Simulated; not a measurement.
# Ti10Rh2Sb4, PBE: a self-consistent calculation at fixed positions

Program: an electronic-structure code (development build), plane waves with its own PAW datasets. The cell matches entry 1531573 of the Crystallography Open Database, at 1.014 times its volume per atom.

## Input

Lengths are in Å, energies in eV and positions fractional. Keys for the starting density, mixing and convergence are left out.

```yaml
crystal:
  lattice:
    - [0.0, 0.0, 5.338332]
    - [5.267007, -5.267007, 2.669166]
    - [5.267007, 5.267007, -2.669166]
  atoms:
    - { symbol: Ti, position: [0.2105, 0.8587, 0.2797] }
    - { symbol: Ti, position: [0.0692, 0.7203, 0.8587] }
    - { symbol: Ti, position: [0.7895, 0.1413, 0.7203] }
    - { symbol: Ti, position: [0.9308, 0.2797, 0.1413] }
    - { symbol: Ti, position: [0.2895, 0.2797, 0.8587] }
    - { symbol: Ti, position: [0.4308, 0.8587, 0.7203] }
    - { symbol: Ti, position: [0.7105, 0.7203, 0.1413] }
    - { symbol: Ti, position: [0.5692, 0.1413, 0.2797] }
    - { symbol: Ti, position: [0.75, 0.5, 0.5] }
    - { symbol: Ti, position: [0.25, 0.5, 0.5] }
    - { symbol: Rh, position: [0.25, 0.0, 0.0] }
    - { symbol: Rh, position: [0.75, 0.0, 0.0] }
    - { symbol: Sb, position: [0.6635, 0.5, 0.827] }
    - { symbol: Sb, position: [0.1635, 0.173, 0.5] }
    - { symbol: Sb, position: [0.3365, 0.5, 0.173] }
    - { symbol: Sb, position: [0.8365, 0.827, 0.5] }
kpoints:
  mp_grid: { grid: [4, 3, 3], shift: [0.5, 0.0, 0.0] }
magnetization:
  spin_polarized: false
scf:
  occupations: { method: fermi_dirac }
  lower_state_search: "off"
hamiltonian:
  pseudopotentials: { kind: paw }
  xc: pbe
basis:
  ecutwfc: 420
```

## Result

- Free energy: -63748.9543 eV per cell, -3984.3096 eV per atom (its zero depends on the PAW datasets)
- Energy extrapolated to zero smearing: -63748.5974 eV per cell
- Valence electrons: 214
- k-points at the start of the run: 12
- Spin: not polarised

Electrons near each atom are the smooth valence density's integral over a sphere (radii in Å: Ti 1.40, Rh 1.40, Sb 1.40). The spheres may overlap, only waves up to 11 Å⁻¹ are summed, and the values aren't ionic charges.

| Atom | Electrons |
|---|---|
| Ti 1 | 10.82 |
| Ti 2 | 10.82 |
| Ti 3 | 10.82 |
| Ti 4 | 10.82 |
| Ti 5 | 10.82 |
| Ti 6 | 10.82 |
| Ti 7 | 10.82 |
| Ti 8 | 10.82 |
| Ti 9 | 10.98 |
| Ti 10 | 10.98 |
| Rh 11 | 16.49 |
| Rh 12 | 16.49 |
| Sb 13 | 13.37 |
| Sb 14 | 13.37 |
| Sb 15 | 13.37 |
| Sb 16 | 13.37 |

Long-wave Fourier components of the smooth valence density, as its integral over the cell times exp(-iG·r), in electrons:

| h k l | d, Å | Re | Im |
|---|---|---|---|
| 0 0 1 | 7.449 | 14.5 | 0.00 |
| 0 1 0 | 7.449 | 14.5 | 0.00 |
| 0 1 1 | 5.267 | 16.9 | 0.00 |
| 0 1 -1 | 5.267 | 16.9 | 0.00 |
| 0 0 2 | 3.724 | 12.4 | 0.00 |
| 0 2 0 | 3.724 | 12.4 | 0.00 |
| 1 0 1 | 3.532 | -12.8 | 0.00 |
| 1 0 -2 | 3.532 | 12.8 | 0.00 |
| 1 1 1 | 3.532 | 12.8 | 0.00 |
| 1 1 -2 | 3.532 | -12.8 | 0.00 |
| 1 2 0 | 3.532 | -12.8 | 0.00 |
| 1 2 -1 | 3.532 | 12.8 | 0.00 |
| 1 -1 0 | 3.532 | 12.8 | 0.00 |
| 1 -1 -1 | 3.532 | -12.8 | 0.00 |

This state isn't known to be the ground state.
